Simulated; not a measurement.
# Li2PbS4Si, a composed functional: a self-consistent calculation at fixed positions

Program: an electronic-structure code (development build), plane waves with its own PAW datasets. The cell is a crystal's, with a point defect. It was generated, and needn't be a real material.

## Input

Lengths are in Å, energies in eV and positions fractional. Keys for the starting density, mixing and convergence are left out.

```yaml
crystal:
  lattice:
    - [-3.334983, 3.31591, 3.974139]
    - [3.324882, -3.332823, 3.979832]
    - [3.329567, 3.327407, -3.988272]
  atoms:
    - { symbol: Li, position: [0.759689, 0.256532, 0.509434] }
    - { symbol: Li, position: [0.238047, 0.755891, 0.505074] }
    - { symbol: Pb, position: [0.522862, 0.514044, 0.027633] }
    - { symbol: S, position: [0.975174, 0.981922, 0.973399] }
    - { symbol: S, position: [0.346866, 0.331489, 0.367905] }
    - { symbol: S, position: [0.669822, 0.047502, 0.999358] }
    - { symbol: S, position: [0.962173, 0.964344, 0.636286] }
    - { symbol: Si, position: [0.027002, 0.658759, 0.015993] }
kpoints:
  mp_grid: { grid: [4, 4, 4], shift: [0.5, 0.5, 0.5] }
magnetization:
  spin_polarized: false
scf:
  occupations: { method: fermi_dirac }
  lower_state_search: "off"
hamiltonian:
  pseudopotentials: { kind: paw }
  xc: { exchange: r2scan, correlation: pbesol }
total_charge: -1
basis:
  ecutwfc: 500
```

## Result

- Free energy: -16616.9976 eV per cell, -2077.1247 eV per atom (its zero depends on the PAW datasets)
- Energy extrapolated to zero smearing: -16616.9433 eV per cell
- Valence electrons: 49
- k-points at the start of the run: 32
- Spin: not polarised

Electrons near each atom are the smooth valence density's integral over a sphere (radii in Å: Li 1.40, Pb 1.40, S 1.32, Si 1.40). The spheres may overlap, only waves up to 11 Å⁻¹ are summed, and the values aren't ionic charges.

| Atom | Electrons |
|---|---|
| Li 1 | 2.73 |
| Li 2 | 2.73 |
| Pb 3 | 11.86 |
| S 4 | 5.94 |
| S 5 | 5.36 |
| S 6 | 5.51 |
| S 7 | 5.57 |
| Si 8 | 3.39 |

Long-wave Fourier components of the smooth valence density, as its integral over the cell times exp(-iG·r), in electrons:

| h k l | d, Å | Re | Im |
|---|---|---|---|
| 1 0 -1 | 5.110 | -3.71 | -0.01 |
| 0 1 -1 | 5.109 | -1.58 | -3.30 |
| 0 1 0 | 5.097 | -1.55 | -0.60 |
| 1 0 0 | 5.088 | -3.92 | 3.02 |
| 1 -1 0 | 4.705 | 13.8 | 0.12 |
| 0 0 1 | 4.698 | 10.7 | -1.10 |
| 1 1 -1 | 3.977 | 4.53 | -1.94 |
| 1 -1 -1 | 3.327 | 7.86 | 2.14 |
| 1 -1 1 | 3.322 | 6.90 | 0.13 |
| 1 1 -2 | 3.042 | 13.6 | 7.75 |
| 0 2 -1 | 3.039 | 14.2 | -7.88 |
| 2 0 -1 | 3.035 | 11.3 | -7.83 |
| 1 1 0 | 3.028 | 13.7 | 6.06 |
| 1 0 -2 | 2.789 | -7.59 | 3.98 |

This state isn't known to be the ground state.
